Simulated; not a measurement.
# Bi2O4I, PBE: a self-consistent calculation at fixed positions

Program: an electronic-structure code (development build), plane waves with its own PAW datasets. The cell is a known structure type with other elements put in, at an estimated volume. It was generated, and needn't be a real material.

## Input

Lengths are in Å, energies in eV and positions fractional. Keys for the starting density, mixing and convergence are left out.

```yaml
crystal:
  lattice:
    - [0.0, 4.096988, 0.0]
    - [4.096988, 0.0, 0.0]
    - [2.048494, 2.048494, -6.538857]
  atoms:
    - { symbol: Bi, position: [0.356, 0.356, 0.288] }
    - { symbol: Bi, position: [0.644, 0.644, 0.712] }
    - { symbol: O, position: [0.5, 0.0, 0.0] }
    - { symbol: O, position: [0.0, 0.5, 0.0] }
    - { symbol: I, position: [0.0, 0.0, 0.0] }
    - { symbol: O, position: [0.166, 0.166, 0.668] }
    - { symbol: O, position: [0.834, 0.834, 0.332] }
kpoints:
  mp_grid: { grid: [5, 5, 3], shift: [0.5, 0.5, 0.0] }
magnetization:
  spin_polarized: false
scf:
  occupations: { method: fermi_dirac }
  lower_state_search: "off"
hamiltonian:
  pseudopotentials: { kind: paw }
  xc: pbe
basis:
  ecutwfc: 420
```

## Result

- Free energy: -34565.3057 eV per cell, -4937.9008 eV per atom (its zero depends on the PAW datasets)
- Energy extrapolated to zero smearing: -34565.2520 eV per cell
- Valence electrons: 71
- k-points at the start of the run: 24
- Spin: not polarised

Electrons near each atom are the smooth valence density's integral over a sphere (radii in Å: Bi 1.40, O 0.95, I 1.40). The spheres may overlap, only waves up to 11 Å⁻¹ are summed, and the values aren't ionic charges.

| Atom | Electrons |
|---|---|
| Bi 1 | 12.54 |
| Bi 2 | 12.54 |
| O 3 | 5.72 |
| O 4 | 5.72 |
| I 5 | 15.48 |
| O 6 | 5.51 |
| O 7 | 5.51 |

Long-wave Fourier components of the smooth valence density, as its integral over the cell times exp(-iG·r), in electrons:

| h k l | d, Å | Re | Im |
|---|---|---|---|
| 0 0 1 | 6.539 | 14.4 | 0.00 |
| 0 1 0 | 3.910 | 4.86 | 0.00 |
| 0 1 1 | 3.910 | 4.87 | 0.00 |
| 1 0 0 | 3.910 | 4.86 | 0.00 |
| 1 0 1 | 3.910 | 4.87 | 0.00 |
| 0 0 2 | 3.269 | -0.05 | 0.00 |
| 0 1 2 | 2.985 | 15.1 | 0.00 |
| 0 1 -1 | 2.985 | 15.1 | 0.00 |
| 1 0 2 | 2.985 | 15.1 | 0.00 |
| 1 0 -1 | 2.985 | 15.1 | 0.00 |
| 1 1 1 | 2.897 | 24.6 | 0.00 |
| 1 -1 0 | 2.897 | 24.6 | 0.00 |
| 1 1 0 | 2.649 | -6.44 | 0.00 |
| 1 1 2 | 2.649 | -6.43 | 0.00 |

This state isn't known to be the ground state.
